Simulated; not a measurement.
# Na4Zn4P6, r2SCAN: a self-consistent calculation at fixed positions

Program: an electronic-structure code (development build), plane waves with its own PAW datasets. The cell is a known structure type with other elements put in, then strained and with its atoms displaced. It was generated, and needn't be a real material.

## Input

Lengths are in Å, energies in eV and positions fractional. Keys for the starting density, mixing and convergence are left out.

```yaml
crystal:
  lattice:
    - [-0.028795, 4.025886, 0.054364]
    - [7.596309, -2.067538, -0.000811]
    - [-1.012303, 1.897346, -8.712201]
  atoms:
    - { symbol: Na, position: [0.257016, 0.885692, 0.325362] }
    - { symbol: Na, position: [0.745903, 0.124985, 0.664804] }
    - { symbol: Na, position: [0.405781, 0.750054, 0.952242] }
    - { symbol: Na, position: [0.573967, 0.262928, 0.043715] }
    - { symbol: Zn, position: [0.024785, 0.756879, 0.684408] }
    - { symbol: Zn, position: [0.964557, 0.24681, 0.315701] }
    - { symbol: Zn, position: [0.427434, 0.480618, 0.635048] }
    - { symbol: Zn, position: [0.595168, 0.520496, 0.3532] }
    - { symbol: P, position: [0.096396, 0.026455, 0.865801] }
    - { symbol: P, position: [0.929438, 0.987168, 0.118135] }
    - { symbol: P, position: [0.130949, 0.507395, 0.193627] }
    - { symbol: P, position: [0.830125, 0.478601, 0.795666] }
    - { symbol: P, position: [0.418285, 0.244013, 0.452683] }
    - { symbol: P, position: [0.626129, 0.760263, 0.536836] }
kpoints:
  mp_grid: { grid: [5, 3, 2], shift: [0.5, 0.0, 0.5] }
magnetization:
  spin_polarized: false
scf:
  occupations: { method: fermi_dirac }
  lower_state_search: "off"
hamiltonian:
  pseudopotentials: { kind: paw }
  xc: r2scan
basis:
  ecutwfc: 500
```

## Result

- Free energy: -23815.7109 eV per cell, -1701.1222 eV per atom (its zero depends on the PAW datasets)
- Energy extrapolated to zero smearing: -23815.5811 eV per cell
- Valence electrons: 114
- k-points at the start of the run: 15
- Spin: not polarised

Electrons near each atom are the smooth valence density's integral over a sphere (radii in Å: Na 1.40, Zn 1.40, P 1.39). The spheres may overlap, only waves up to 11 Å⁻¹ are summed, and the values aren't ionic charges.

| Atom | Electrons |
|---|---|
| Na 1 | 8.32 |
| Na 2 | 8.35 |
| Na 3 | 8.29 |
| Na 4 | 8.33 |
| Zn 5 | 11.49 |
| Zn 6 | 11.56 |
| Zn 7 | 11.61 |
| Zn 8 | 11.61 |
| P 9 | 4.41 |
| P 10 | 4.41 |
| P 11 | 4.46 |
| P 12 | 4.42 |
| P 13 | 4.71 |
| P 14 | 4.67 |

Long-wave Fourier components of the smooth valence density, as its integral over the cell times exp(-iG·r), in electrons:

| h k l | d, Å | Re | Im |
|---|---|---|---|
| 0 0 1 | 8.733 | -14.9 | -0.44 |
| 0 1 0 | 7.529 | -9.62 | -1.07 |
| 0 1 -1 | 6.065 | 22.7 | -0.47 |
| 0 1 1 | 5.398 | -3.73 | 0.74 |
| 0 0 2 | 4.367 | -12.5 | -0.46 |
| 0 1 -2 | 3.986 | 2.70 | -0.84 |
| 1 0 0 | 3.825 | -7.26 | 1.63 |
| 1 -1 1 | 3.814 | -9.02 | 0.68 |
| 1 -1 0 | 3.808 | 1.74 | -3.14 |
| 0 2 0 | 3.765 | -9.01 | 1.59 |
| 1 0 1 | 3.735 | -3.72 | -2.74 |
| 0 2 -1 | 3.615 | -16.1 | 2.24 |
| 0 1 2 | 3.599 | 0.09 | 0.34 |
| 0 2 1 | 3.319 | -1.10 | -0.14 |

This state isn't known to be the ground state.
